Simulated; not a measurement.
# Y2Ir4, PBE with spin-orbit coupling: a self-consistent calculation at fixed positions

Program: an electronic-structure code (development build), plane waves with its own PAW datasets. The cell is a known structure type with other elements put in, at an estimated volume. It was generated, and needn't be a real material.

## Input

Lengths are in Å, energies in eV and positions fractional. Keys for the starting density, mixing and convergence are left out.

```yaml
crystal:
  lattice:
    - [0.0, 3.887593, 3.887593]
    - [3.887593, 0.0, 3.887593]
    - [3.887593, 3.887593, 0.0]
  atoms:
    - { symbol: "Y", position: [0.0, 0.0, 0.0] }
    - { symbol: "Y", position: [0.25, 0.25, 0.25] }
    - { symbol: Ir, position: [0.625, 0.625, 0.625] }
    - { symbol: Ir, position: [0.125, 0.625, 0.625] }
    - { symbol: Ir, position: [0.625, 0.625, 0.125] }
    - { symbol: Ir, position: [0.625, 0.125, 0.625] }
kpoints:
  mp_grid: { grid: [4, 4, 4], shift: [0.0, 0.0, 0.0] }
magnetization:
  noncollinear: true
  spin_orbit: true
scf:
  occupations: { method: fermi_dirac, width: 0.015 }
hamiltonian:
  pseudopotentials: { kind: paw_fr }
  xc: pbe
basis:
  ecutwfc: 420
```

## Result

- Free energy: -55571.9913 eV per cell, -9261.9985 eV per atom (its zero depends on the PAW datasets)
- Energy extrapolated to zero smearing: -55571.9880 eV per cell
- Valence electrons: 90
- k-points at the start of the run: 8
- Spin: spinor wavefunctions, with every site's spin moment under 0.01 μB

Electrons near each atom are the smooth valence density's integral over a sphere (radii in Å: Y 1.40, Ir 1.40). The spheres may overlap, only waves up to 11 Å⁻¹ are summed, and the values aren't ionic charges.

| Atom | Electrons |
|---|---|
| Y 1 | 8.85 |
| Y 2 | 8.85 |
| Ir 3 | 15.91 |
| Ir 4 | 15.91 |
| Ir 5 | 15.91 |
| Ir 6 | 15.91 |

Long-wave Fourier components of the smooth valence density, as its integral over the cell times exp(-iG·r), in electrons:

| h k l | d, Å | Re | Im |
|---|---|---|---|
| 0 1 0 | 4.489 | -11.2 | 11.2 |
| 1 0 0 | 4.489 | -11.2 | 11.2 |
| 1 1 1 | 4.489 | -11.2 | -11.2 |
| 0 0 1 | 4.489 | -11.2 | 11.2 |
| 1 -1 0 | 2.749 | 9.22 | 0.00 |
| 0 1 -1 | 2.749 | 9.22 | 0.00 |
| 1 0 -1 | 2.749 | 9.22 | 0.00 |
| 1 2 1 | 2.749 | 9.22 | 0.00 |
| 2 1 1 | 2.749 | 9.22 | 0.00 |
| 1 1 2 | 2.749 | 9.22 | 0.00 |
| 2 2 1 | 2.344 | 14.2 | -14.2 |
| 0 2 1 | 2.344 | 14.2 | 14.2 |
| 1 2 0 | 2.344 | 14.2 | 14.2 |
| 2 0 1 | 2.344 | 14.2 | 14.2 |

This state isn't known to be the ground state.
